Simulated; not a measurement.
# CsMn2Bi2, PBE with spin-orbit coupling: a self-consistent calculation at fixed positions

Program: an electronic-structure code (development build), plane waves with its own PAW datasets. The cell is a known structure type with other elements put in, then strained and with its atoms displaced. It was generated, and needn't be a real material.

## Input

Lengths are in Å, energies in eV and positions fractional. Keys for the starting density, mixing and convergence are left out.

```yaml
crystal:
  lattice:
    - [0.01499, 4.48168, 0.004108]
    - [4.529535, 0.01499, 0.032878]
    - [2.21524, 2.241209, -7.512318]
  atoms:
    - { symbol: Cs, position: [0.941331, 0.015862, 0.000558] }
    - { symbol: Mn, position: [0.737596, 0.251152, 0.545533], spin: 4.5, spin_axis: [0.27193, 0.27511, -0.92215] }
    - { symbol: Mn, position: [0.218582, 0.729643, 0.501887], spin: 4.5, spin_axis: [0.27193, 0.27511, -0.92215] }
    - { symbol: Bi, position: [0.323233, 0.340157, 0.316358] }
    - { symbol: Bi, position: [0.704354, 0.719297, 0.652183] }
kpoints:
  mp_grid: { grid: [4, 4, 3], shift: [0.5, 0.5, 0.5] }
magnetization:
  noncollinear: true
  spin_orbit: true
scf:
  occupations: { method: fermi_dirac }
hamiltonian:
  pseudopotentials: { kind: paw_fr }
  xc: pbe
basis:
  ecutwfc: 420
```

## Result

- Free energy: -38347.5459 eV per cell, -7669.5092 eV per atom (its zero depends on the PAW datasets)
- Energy extrapolated to zero smearing: -38347.4928 eV per cell
- Valence electrons: 69
- k-points at the start of the run: 48
- Spin: spinor wavefunctions
- Total spin moment of the cell: about (0.0, -0.4, -0.1) μB

Electrons near each atom are the smooth valence density's integral over a sphere (radii in Å: Cs 1.40, Mn 1.40, Bi 1.40). The spheres may overlap, only waves up to 11 Å⁻¹ are summed, and the values aren't ionic charges. The spin moments are the program's own, under a smooth weight round each atom that overlaps its neighbours', so an atom can show some of a neighbour's spin and they needn't add up to the total.

| Atom | Electrons | Spin moment (x, y, z), μB |
|---|---|---|
| Cs 1 | 6.69 | 0.00, 0.00, 0.00 |
| Mn 2 | 14.54 | -0.40, 0.70, -2.96 |
| Mn 3 | 14.56 | 0.44, -1.06, 2.84 |
| Bi 4 | 13.08 | 0.00, 0.00, 0.01 |
| Bi 5 | 13.43 | 0.00, 0.00, 0.00 |

Long-wave Fourier components of the smooth valence density, as its integral over the cell times exp(-iG·r), in electrons:

| h k l | d, Å | Re | Im |
|---|---|---|---|
| 0 0 1 | 7.530 | -33.3 | 2.78 |
| 0 1 0 | 4.355 | -4.49 | 0.85 |
| 0 1 1 | 4.320 | -3.38 | 0.23 |
| 1 0 0 | 4.298 | -1.66 | 2.68 |
| 1 0 1 | 4.293 | -13.7 | 1.70 |
| 0 0 2 | 3.765 | 15.8 | -8.65 |
| 0 1 -1 | 3.388 | 19.2 | -5.70 |
| 1 0 -1 | 3.346 | 22.2 | -1.47 |
| 1 0 2 | 3.340 | 27.9 | 2.06 |
| 0 1 2 | 3.338 | 13.8 | 1.55 |
| 1 1 1 | 3.196 | -1.51 | -2.96 |
| 1 -1 0 | 3.175 | -1.63 | 1.53 |
| 1 1 0 | 2.955 | 11.9 | 7.90 |
| 1 -1 1 | 2.935 | 15.5 | -1.67 |

This state isn't known to be the ground state.
